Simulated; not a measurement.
# Hg2Tb2, PBE +U: a self-consistent calculation at fixed positions

Program: an electronic-structure code (development build), plane waves with its own PAW datasets. The cell matches entry 1537653 of the Crystallography Open Database, at 1.050 times its volume per atom.

## Input

Lengths are in Å, energies in eV and positions fractional. Keys for the starting density, mixing and convergence are left out.

```yaml
crystal:
  lattice:
    - [3.73782111, 0.0, 0.0]
    - [0.0, 3.73782111, 0.0]
    - [0.0, 0.0, 7.47564223]
  atoms:
    - { symbol: Hg, position: [0.0, 0.0, 0.0] }
    - { symbol: Hg, position: [0.0, 0.0, 0.5] }
    - { symbol: Tb, position: [0.5, 0.5, 0.25], spin: 6.0 }
    - { symbol: Tb, position: [0.5, 0.5, 0.75], spin: 6.0 }
kpoints:
  mp_grid: { grid: [5, 5, 3], shift: [0.5, 0.5, 0.0] }
magnetization:
  spin_polarized: true
scf:
  occupations: { method: fermi_dirac }
hamiltonian:
  pseudopotentials: { kind: paw }
  xc: pbe
  hubbard: { projectors: atomic, sites: [{ species: Tb, l: f, u_eff: 2.03 }] }
basis:
  ecutwfc: 420
```

## Result

- Free energy: -47515.9756 eV per cell, -11878.9939 eV per atom (its zero depends on the PAW datasets)
- Energy extrapolated to zero smearing: -47515.8715 eV per cell
- Valence electrons: 78
- k-points at the start of the run: 38 (the crystal's symmetry wasn't imposed)
- Spin: collinear
- Total spin moment of the cell: about 12.3 μB

Electrons near each atom are the smooth valence density's integral over a sphere (radii in Å: Hg 1.40, Tb 1.40). The spheres may overlap, only waves up to 11 Å⁻¹ are summed, and the values aren't ionic charges. The spin moments are the program's own, from other spheres that don't overlap.

| Atom | Electrons | Spin moment, μB |
|---|---|---|
| Hg 1 | 18.68 | 0.02 |
| Hg 2 | 18.68 | 0.02 |
| Tb 3 | 16.69 | 5.95 |
| Tb 4 | 16.69 | 5.95 |

Long-wave Fourier components of the smooth valence density, as its integral over the cell times exp(-iG·r), in electrons:

| h k l | d, Å | Re | Im |
|---|---|---|---|
| 0 0 2 | 3.738 | 2.64 | 0.00 |
| 0 1 0 | 3.738 | 2.63 | 0.00 |
| 1 0 0 | 3.738 | 2.63 | 0.00 |
| 0 1 2 | 2.643 | 42.8 | 0.00 |
| 0 1 -2 | 2.643 | 42.8 | 0.00 |
| 1 0 2 | 2.643 | 42.8 | 0.00 |
| 1 0 -2 | 2.643 | 42.8 | 0.00 |
| 1 1 0 | 2.643 | 42.8 | 0.00 |
| 1 -1 0 | 2.643 | 42.8 | 0.00 |
| 1 1 2 | 2.158 | 0.24 | 0.00 |
| 1 1 -2 | 2.158 | 0.24 | 0.00 |
| 1 -1 2 | 2.158 | 0.22 | 0.00 |
| 1 -1 -2 | 2.158 | 0.22 | 0.00 |
| 0 0 4 | 1.869 | 27.7 | 0.00 |

This state isn't known to be the ground state. An open f shell has many self-consistent states, and a run often ends in a higher one.
